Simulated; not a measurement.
# Sb2Be2Na2, r2SCAN: a self-consistent calculation at fixed positions

Program: an electronic-structure code (development build), plane waves with its own PAW datasets. The cell is disordered. It was generated, and needn't be a real material.

## Input

Lengths are in Å, energies in eV and positions fractional. Keys for the starting density, mixing and convergence are left out.

```yaml
crystal:
  lattice:
    - [5.643202, 0.093134, -0.144053]
    - [-0.059804, 5.302837, 1.377521]
    - [0.477299, 0.247608, 5.245103]
  atoms:
    - { symbol: Sb, position: [0.591365, 0.703109, 0.128717] }
    - { symbol: Sb, position: [0.721311, 0.190433, 0.460836] }
    - { symbol: Be, position: [0.869597, 0.125747, 0.981362] }
    - { symbol: Be, position: [0.119588, 0.622935, 0.14187] }
    - { symbol: Na, position: [0.935568, 0.644439, 0.64653] }
    - { symbol: Na, position: [0.370747, 0.255566, 0.934341] }
kpoints:
  mp_grid: { grid: [3, 4, 4], shift: [0.5, 0.0, 0.0] }
magnetization:
  spin_polarized: false
scf:
  occupations: { method: fermi_dirac }
  lower_state_search: "off"
hamiltonian:
  pseudopotentials: { kind: paw }
  xc: r2scan
basis:
  ecutwfc: 500
```

## Result

- Free energy: -16159.3778 eV per cell, -2693.2296 eV per atom (its zero depends on the PAW datasets)
- Energy extrapolated to zero smearing: -16159.3418 eV per cell
- Valence electrons: 52
- k-points at the start of the run: 26
- Spin: not polarised

Electrons near each atom are the smooth valence density's integral over a sphere (radii in Å: Sb 1.40, Be 1.31, Na 1.40). The spheres may overlap, only waves up to 11 Å⁻¹ are summed, and the values aren't ionic charges.

| Atom | Electrons |
|---|---|
| Sb 1 | 13.07 |
| Sb 2 | 13.03 |
| Be 3 | 1.37 |
| Be 4 | 1.29 |
| Na 5 | 8.30 |
| Na 6 | 8.28 |

Long-wave Fourier components of the smooth valence density, as the integral over the cell of the density times exp(-iG·r), in electrons:

| h k l | d, Å | Re | Im |
|---|---|---|---|
| 1 0 0 | 5.632 | -9.07 | 16.7 |
| 0 1 0 | 5.235 | -4.19 | -1.35 |
| 0 0 1 | 5.027 | 1.08 | -3.18 |
| 0 1 1 | 4.318 | 0.70 | 5.23 |
| 1 0 1 | 3.886 | -5.92 | -2.63 |
| 1 -1 0 | 3.877 | 0.41 | -2.04 |
| 1 1 0 | 3.793 | -4.53 | 4.77 |
| 1 0 -1 | 3.627 | -17.5 | -21.6 |
| 1 1 1 | 3.498 | -20.0 | -15.5 |
| 1 -1 -1 | 3.360 | 7.65 | 4.86 |
| 0 1 -1 | 3.186 | -5.94 | 7.05 |
| 1 -1 1 | 2.844 | 28.8 | 0.64 |
| 2 0 0 | 2.816 | -0.22 | 0.64 |
| 1 1 -1 | 2.708 | -0.01 | -0.64 |

This state isn't known to be the ground state.
